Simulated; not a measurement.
# Ag2AsKO3, r2SCAN: a self-consistent calculation at fixed positions

Program: an electronic-structure code (development build), plane waves with its own PAW datasets. The cell is a crystal's, with a point defect. It was generated, and needn't be a real material.

## Input

Lengths are in Å, energies in eV and positions fractional. Keys for the starting density, mixing and convergence are left out.

```yaml
crystal:
  lattice:
    - [-3.104976, 2.931748, 3.669485]
    - [2.967492, -2.889729, 3.51985]
    - [3.19181, 2.976563, -3.634458]
  atoms:
    - { symbol: Ag, position: [0.243244, 0.744909, 0.499564] }
    - { symbol: Ag, position: [0.74799, 0.261297, 0.511412] }
    - { symbol: As, position: [0.984728, 0.991014, 0.996644] }
    - { symbol: K, position: [0.510128, 0.505589, 0.013159] }
    - { symbol: O, position: [0.022116, 0.677951, 0.995776] }
    - { symbol: O, position: [0.305965, 0.292001, 0.339835] }
    - { symbol: O, position: [0.69696, 0.02528, 0.985984] }
kpoints:
  mp_grid: { grid: [4, 4, 4], shift: [0.0, 0.5, 0.0] }
magnetization:
  spin_polarized: false
scf:
  occupations: { method: fermi_dirac }
  lower_state_search: "off"
hamiltonian:
  pseudopotentials: { kind: paw }
  xc: r2scan
basis:
  ecutwfc: 500
```

## Result

- Free energy: -23318.7352 eV per cell, -3331.2479 eV per atom (its zero depends on the PAW datasets)
- Energy extrapolated to zero smearing: -23318.7352 eV per cell
- Valence electrons: 80
- k-points at the start of the run: 32
- Spin: not polarised

Electrons near each atom are the smooth valence density's integral over a sphere (radii in Å: Ag 1.40, As 1.40, K 1.40, O 0.95). The spheres may overlap, only waves up to 11 Å⁻¹ are summed, and the values aren't ionic charges.

| Atom | Electrons |
|---|---|
| Ag 1 | 17.85 |
| Ag 2 | 17.87 |
| As 3 | 15.85 |
| K 4 | 7.83 |
| O 5 | 5.71 |
| O 6 | 5.68 |
| O 7 | 5.80 |

Long-wave Fourier components of the smooth valence density, as its integral over the cell times exp(-iG·r), in electrons:

| h k l | d, Å | Re | Im |
|---|---|---|---|
| 1 0 -1 | 4.764 | 15.6 | 6.26 |
| 1 0 0 | 4.591 | 7.65 | 0.87 |
| 0 1 0 | 4.589 | 5.42 | -0.28 |
| 0 1 -1 | 4.535 | 14.0 | 5.18 |
| 0 0 1 | 4.325 | -4.60 | -2.97 |
| 1 -1 0 | 4.200 | -12.4 | -1.35 |
| 1 1 -1 | 3.593 | -13.7 | 4.71 |
| 1 -1 -1 | 3.077 | 34.2 | 6.93 |
| 1 -1 1 | 2.953 | 32.2 | -3.03 |
| 1 1 -2 | 2.788 | 40.4 | 13.5 |
| 2 0 -1 | 2.779 | 37.6 | -4.50 |
| 1 1 0 | 2.740 | 32.0 | 11.8 |
| 0 2 -1 | 2.684 | 38.2 | -8.36 |
| 1 0 -2 | 2.603 | 3.68 | 5.85 |

This state isn't known to be the ground state.
